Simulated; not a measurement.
# CuFeSb, a composed functional: a self-consistent calculation at fixed positions

Program: an electronic-structure code (development build), plane waves with its own PAW datasets. The cell is a known structure type with other elements put in, at an estimated volume. It was generated, and needn't be a real material.

## Input

Lengths are in Å, energies in eV and positions fractional. Keys for the starting density, mixing and convergence are left out.

```yaml
crystal:
  lattice:
    - [0.0, 2.781062, 2.781062]
    - [2.781062, 0.0, 2.781062]
    - [2.781062, 2.781062, 0.0]
  atoms:
    - { symbol: Cu, position: [0.75, 0.75, 0.75], spin: 1.0 }
    - { symbol: Fe, position: [0.25, 0.25, 0.25], spin: 4.0 }
    - { symbol: Sb, position: [0.0, 0.0, 0.0] }
kpoints:
  mp_grid: { grid: [6, 6, 6], shift: [0, 0, 0] }
magnetization:
  spin_polarized: true
scf:
  occupations: { method: fermi_dirac }
hamiltonian:
  pseudopotentials: { kind: paw }
  xc:
    exchange: hjs_pbesol
    correlation: pbesol
    exx: { coeff: 0.194, omega: 0.268 }
basis:
  ecutwfc: 420
```

## Result

- Free energy: -17476.1203 eV per cell, -5825.3734 eV per atom (its zero depends on the PAW datasets)
- Energy extrapolated to zero smearing: -17476.1051 eV per cell
- Valence electrons: 50
- k-points at the start of the run: 16
- Spin: collinear
- Total spin moment of the cell: about 2.5 μB

Electrons near each atom are the smooth valence density's integral over a sphere (radii in Å: Cu 1.40, Fe 1.40, Sb 1.40). The spheres may overlap, only waves up to 11 Å⁻¹ are summed, and the values aren't ionic charges. The spin moments are the program's own, from other spheres that don't overlap.

| Atom | Electrons | Spin moment, μB |
|---|---|---|
| Cu 1 | 19.15 | 0.04 |
| Fe 2 | 16.04 | 2.43 |
| Sb 3 | 13.87 | -0.03 |

Long-wave Fourier components of the smooth valence density, as the integral over the cell of the density times exp(-iG·r), in electrons:

| h k l | d, Å | Re | Im |
|---|---|---|---|
| 0 0 1 | 3.211 | 9.37 | 3.14 |
| 0 1 0 | 3.211 | 9.33 | 3.12 |
| 1 0 0 | 3.211 | 9.37 | 3.14 |
| 1 1 1 | 3.211 | 9.37 | -3.14 |
| 0 1 1 | 2.781 | -16.7 | 0.03 |
| 1 0 1 | 2.781 | -16.7 | -0.03 |
| 1 1 0 | 2.781 | -16.7 | 0.03 |
| 0 1 -1 | 1.966 | 25.3 | 0.01 |
| 1 0 -1 | 1.966 | 25.2 | 0.00 |
| 1 1 2 | 1.966 | 25.2 | 0.00 |
| 1 -1 0 | 1.966 | 25.3 | -0.01 |
| 1 2 1 | 1.966 | 25.3 | 0.01 |
| 2 1 1 | 1.966 | 25.2 | 0.00 |
| 0 1 2 | 1.677 | 4.58 | -2.81 |

This state isn't known to be the ground state.
